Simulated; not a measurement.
# HgLu, a composed functional: a self-consistent calculation at fixed positions

Program: an electronic-structure code (development build), plane waves with its own PAW datasets. The cell is a known structure type with other elements put in, then strained and with its atoms displaced. It was generated, and needn't be a real material.

## Input

Lengths are in Å, energies in eV and positions fractional. Keys for the starting density, mixing and convergence are left out.

```yaml
crystal:
  lattice:
    - [3.581243, -0.014334, 0.024581]
    - [-0.014334, 3.572429, 0.031415]
    - [0.024581, 0.031415, 3.648425]
  atoms:
    - { symbol: Hg, position: [0.487846, 0.491557, 0.499183] }
    - { symbol: Lu, position: [0.991446, 0.024286, 0.972309] }
kpoints:
  mp_grid: { grid: [3, 3, 3], shift: [0, 0, 0] }
magnetization:
  spin_polarized: false
scf:
  occupations: { method: fermi_dirac, width: 0.0594 }
hamiltonian:
  pseudopotentials: { kind: paw }
  xc:
    exchange: hjs_pbesol
    correlation: pbesol
    exx: { coeff: 0.202, omega: 0.193 }
basis:
  ecutwfc: 420
```

## Result

The hybrid ran on the mesh above. Its free energy and density were then corrected to a 5×5×5 mesh, by adding the change that a PBEsol run showed between the two meshes.

- Free energy: -28338.5938 eV per cell, -14169.2969 eV per atom (its zero depends on the PAW datasets)
- Valence electrons: 45
- k-points at the start of the run: 14
- Spin: not polarised

Electrons near each atom are the smooth valence density's integral over a sphere (radii in Å: Hg 1.40, Lu 1.40). The spheres may overlap, only waves up to 11 Å⁻¹ are summed, and the values aren't ionic charges.

| Atom | Electrons |
|---|---|
| Hg 1 | 18.78 |
| Lu 2 | 22.79 |

Long-wave Fourier components of the smooth valence density, as its integral over the cell times exp(-iG·r), in electrons:

| h k l | d, Å | Re | Im |
|---|---|---|---|
| 0 0 1 | 3.648 | 4.23 | 3.22 |
| 1 0 0 | 3.581 | 4.53 | -0.08 |
| 0 1 0 | 3.572 | 4.30 | -3.62 |
| 0 1 1 | 2.575 | 26.3 | 0.96 |
| 1 0 1 | 2.573 | 25.8 | 4.37 |
| 1 -1 0 | 2.539 | 25.7 | 3.39 |
| 1 0 -1 | 2.538 | 25.8 | -1.08 |
| 0 1 -1 | 2.530 | 25.1 | -4.40 |
| 1 1 0 | 2.519 | 25.6 | -0.14 |
| 1 1 1 | 2.094 | 5.05 | -0.11 |
| 1 -1 -1 | 2.087 | 5.01 | 0.28 |
| 1 -1 1 | 2.081 | 4.08 | 4.65 |
| 1 1 -1 | 2.052 | 4.59 | -4.48 |
| 0 0 2 | 1.824 | 17.2 | 3.92 |

This state isn't known to be the ground state.
